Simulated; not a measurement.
# InHg, r2SCAN: a self-consistent calculation at fixed positions

Program: an electronic-structure code (development build), plane waves with its own PAW datasets. The cell is a known structure type with other elements put in, at an estimated volume. It was generated, and needn't be a real material.

## Input

Lengths are in Å, energies in eV and positions fractional. Keys for the starting density, mixing and convergence are left out.

```yaml
crystal:
  lattice:
    - [0.0, 2.978583, 2.978583]
    - [2.978583, 0.0, 2.978583]
    - [2.978583, 2.978583, 0.0]
  atoms:
    - { symbol: In, position: [0.0, 0.0, 0.0] }
    - { symbol: Hg, position: [0.5, 0.5, 0.5] }
kpoints:
  mp_grid: { grid: [5, 5, 5], shift: [0.0, 0.0, 0.0] }
magnetization:
  spin_polarized: false
scf:
  occupations: { method: fermi_dirac }
  lower_state_search: "off"
hamiltonian:
  pseudopotentials: { kind: paw }
  xc: r2scan
basis:
  ecutwfc: 500
```

## Result

- Free energy: -19439.6540 eV per cell, -9719.8270 eV per atom (its zero depends on the PAW datasets)
- Energy extrapolated to zero smearing: -19439.6421 eV per cell
- Valence electrons: 33
- k-points at the start of the run: 10
- Spin: not polarised

Electrons near each atom are the smooth valence density's integral over a sphere (radii in Å: In 1.40, Hg 1.40). The spheres may overlap, only waves up to 11 Å⁻¹ are summed, and the values aren't ionic charges.

| Atom | Electrons |
|---|---|
| In 1 | 11.39 |
| Hg 2 | 18.64 |

Long-wave Fourier components of the smooth valence density, as the integral over the cell of the density times exp(-iG·r), in electrons:

| h k l | d, Å | Re | Im |
|---|---|---|---|
| 0 0 1 | 3.439 | -5.45 | 0.00 |
| 0 1 0 | 3.439 | -5.45 | 0.00 |
| 1 0 0 | 3.439 | -5.45 | 0.00 |
| 1 1 1 | 3.439 | -5.45 | 0.00 |
| 0 1 1 | 2.979 | 19.9 | 0.00 |
| 1 0 1 | 2.979 | 19.9 | 0.00 |
| 1 1 0 | 2.979 | 19.9 | 0.00 |
| 0 1 -1 | 2.106 | 13.5 | 0.00 |
| 1 0 -1 | 2.106 | 13.5 | 0.00 |
| 1 1 2 | 2.106 | 13.5 | 0.00 |
| 1 2 1 | 2.106 | 13.5 | 0.00 |
| 1 -1 0 | 2.106 | 13.5 | 0.00 |
| 2 1 1 | 2.106 | 13.5 | 0.00 |
| 0 1 2 | 1.796 | -2.39 | 0.00 |

This state isn't known to be the ground state.
